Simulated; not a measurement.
# Ni4As4Se4, PBE: a self-consistent calculation at fixed positions

Program: an electronic-structure code (development build), plane waves with its own PAW datasets. The cell is strained, with displaced atoms. It was generated, and needn't be a real material.

## Input

Lengths are in Å, energies in eV and positions fractional. Keys for the starting density, mixing and convergence are left out.

```yaml
crystal:
  lattice:
    - [5.972791, -0.092484, 0.031042]
    - [-0.092484, 5.802326, 0.091393]
    - [0.031042, 0.091393, 5.949904]
  atoms:
    - { symbol: Ni, position: [0.002844, 0.002914, 0.995004] }
    - { symbol: Ni, position: [0.491477, 0.993562, 0.505052] }
    - { symbol: Ni, position: [0.492919, 0.491656, 0.999949] }
    - { symbol: Ni, position: [0.007257, 0.497674, 0.492411] }
    - { symbol: As, position: [0.609534, 0.614267, 0.599788] }
    - { symbol: As, position: [0.876734, 0.369861, 0.127895] }
    - { symbol: As, position: [0.111472, 0.882048, 0.375306] }
    - { symbol: As, position: [0.392555, 0.109056, 0.873204] }
    - { symbol: Se, position: [0.366459, 0.390551, 0.386152] }
    - { symbol: Se, position: [0.121532, 0.6118, 0.883885] }
    - { symbol: Se, position: [0.88852, 0.121962, 0.622602] }
    - { symbol: Se, position: [0.618468, 0.885566, 0.127727] }
kpoints:
  mp_grid: { grid: [3, 3, 3], shift: [0.5, 0.0, 0.0] }
magnetization:
  spin_polarized: false
scf:
  occupations: { method: cold, width: 0.0149 }
  lower_state_search: "off"
hamiltonian:
  pseudopotentials: { kind: paw }
  xc: pbe
basis:
  ecutwfc: 420
```

## Result

- Free energy: -64662.7326 eV per cell, -5388.5611 eV per atom (its zero depends on the PAW datasets)
- Energy extrapolated to zero smearing: -64662.7328 eV per cell
- Valence electrons: 196
- k-points at the start of the run: 14
- Spin: not polarised

Electrons near each atom are the smooth valence density's integral over a sphere (radii in Å: Ni 1.38, As 1.40, Se 1.40). The spheres may overlap, only waves up to 11 Å⁻¹ are summed, and the values aren't ionic charges.

| Atom | Electrons |
|---|---|
| Ni 1 | 17.83 |
| Ni 2 | 17.83 |
| Ni 3 | 17.76 |
| Ni 4 | 17.92 |
| As 5 | 14.10 |
| As 6 | 14.05 |
| As 7 | 14.04 |
| As 8 | 14.08 |
| Se 9 | 15.20 |
| Se 10 | 15.10 |
| Se 11 | 15.11 |
| Se 12 | 15.12 |

Long-wave Fourier components of the smooth valence density, as its integral over the cell times exp(-iG·r), in electrons:

| h k l | d, Å | Re | Im |
|---|---|---|---|
| 1 0 0 | 5.970 | 0.23 | -3.44 |
| 0 0 1 | 5.947 | -2.08 | -1.54 |
| 0 1 0 | 5.798 | 0.10 | -1.46 |
| 1 0 1 | 4.237 | 1.81 | 1.21 |
| 1 -1 0 | 4.227 | -1.09 | 6.26 |
| 0 1 1 | 4.218 | 3.70 | 1.90 |
| 1 0 -1 | 4.190 | -1.42 | 1.09 |
| 1 1 0 | 4.095 | 1.36 | 1.94 |
| 0 1 -1 | 4.088 | 0.50 | -2.41 |
| 1 -1 -1 | 3.470 | 18.5 | -0.16 |
| 1 -1 1 | 3.421 | 20.8 | -3.02 |
| 1 1 1 | 3.421 | 22.6 | 4.91 |
| 1 1 -1 | 3.327 | 23.6 | 1.67 |
| 2 0 0 | 2.985 | 62.2 | 0.85 |

This state isn't known to be the ground state.
